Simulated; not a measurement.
# S4CdAl2, r2SCAN: a self-consistent calculation at fixed positions

Program: an electronic-structure code (development build), plane waves with its own PAW datasets. The cell is strained, with displaced atoms. It was generated, and needn't be a real material.

## Input

Lengths are in Å, energies in eV and positions fractional. Keys for the starting density, mixing and convergence are left out.

```yaml
crystal:
  lattice:
    - [-0.063054, 5.825499, -0.006161]
    - [5.604016, -0.063054, 0.058775]
    - [2.715974, 2.886936, -5.229642]
  atoms:
    - { symbol: S, position: [0.359376, 0.374972, 0.739794] }
    - { symbol: S, position: [0.617383, 0.104097, 0.259561] }
    - { symbol: S, position: [0.885963, 0.883496, 0.729716] }
    - { symbol: S, position: [0.116381, 0.626612, 0.261794] }
    - { symbol: Cd, position: [0.505443, 0.50936, 0.995255] }
    - { symbol: Al, position: [0.767584, 0.246049, 0.490382] }
    - { symbol: Al, position: [0.00859, 0.012615, 0.985378] }
kpoints:
  mp_grid: { grid: [4, 4, 4], shift: [0.0, 0.5, 0.5] }
magnetization:
  spin_polarized: false
scf:
  occupations: { method: fermi_dirac, width: 0.0414 }
  lower_state_search: "off"
hamiltonian:
  pseudopotentials: { kind: paw }
  xc: r2scan
basis:
  ecutwfc: 500
```

## Result

- Free energy: -12979.3635 eV per cell, -1854.1948 eV per atom (its zero depends on the PAW datasets)
- Energy extrapolated to zero smearing: -12979.3635 eV per cell
- Valence electrons: 50
- k-points at the start of the run: 32
- Spin: not polarised

Electrons near each atom are the smooth valence density's integral over a sphere (radii in Å: S 1.32, Cd 1.40, Al 1.40). The spheres may overlap, only waves up to 11 Å⁻¹ are summed, and the values aren't ionic charges.

| Atom | Electrons |
|---|---|
| S 1 | 5.36 |
| S 2 | 5.33 |
| S 3 | 5.40 |
| S 4 | 5.35 |
| Cd 5 | 18.82 |
| Al 6 | 2.00 |
| Al 7 | 2.00 |

Long-wave Fourier components of the smooth valence density, as its integral over the cell times exp(-iG·r), in electrons:

| h k l | d, Å | Re | Im |
|---|---|---|---|
| 0 0 1 | 5.255 | 15.6 | 0.52 |
| 1 0 1 | 5.098 | -15.3 | -0.94 |
| 1 0 0 | 5.091 | -14.8 | 1.43 |
| 0 1 0 | 4.987 | -14.8 | -0.26 |
| 0 1 1 | 4.902 | -15.1 | 1.35 |
| 1 -1 0 | 4.083 | 15.7 | 0.98 |
| 1 1 1 | 3.994 | 15.5 | -1.33 |
| 1 -1 1 | 3.250 | 14.9 | 12.9 |
| 1 1 0 | 3.201 | 14.4 | 10.4 |
| 1 -1 -1 | 3.199 | 15.1 | -12.0 |
| 1 1 2 | 3.159 | 15.8 | -11.9 |
| 1 0 2 | 3.005 | -13.1 | 0.05 |
| 1 0 -1 | 3.000 | -13.7 | 0.18 |
| 0 1 -1 | 2.999 | -13.5 | 1.33 |

This state isn't known to be the ground state.
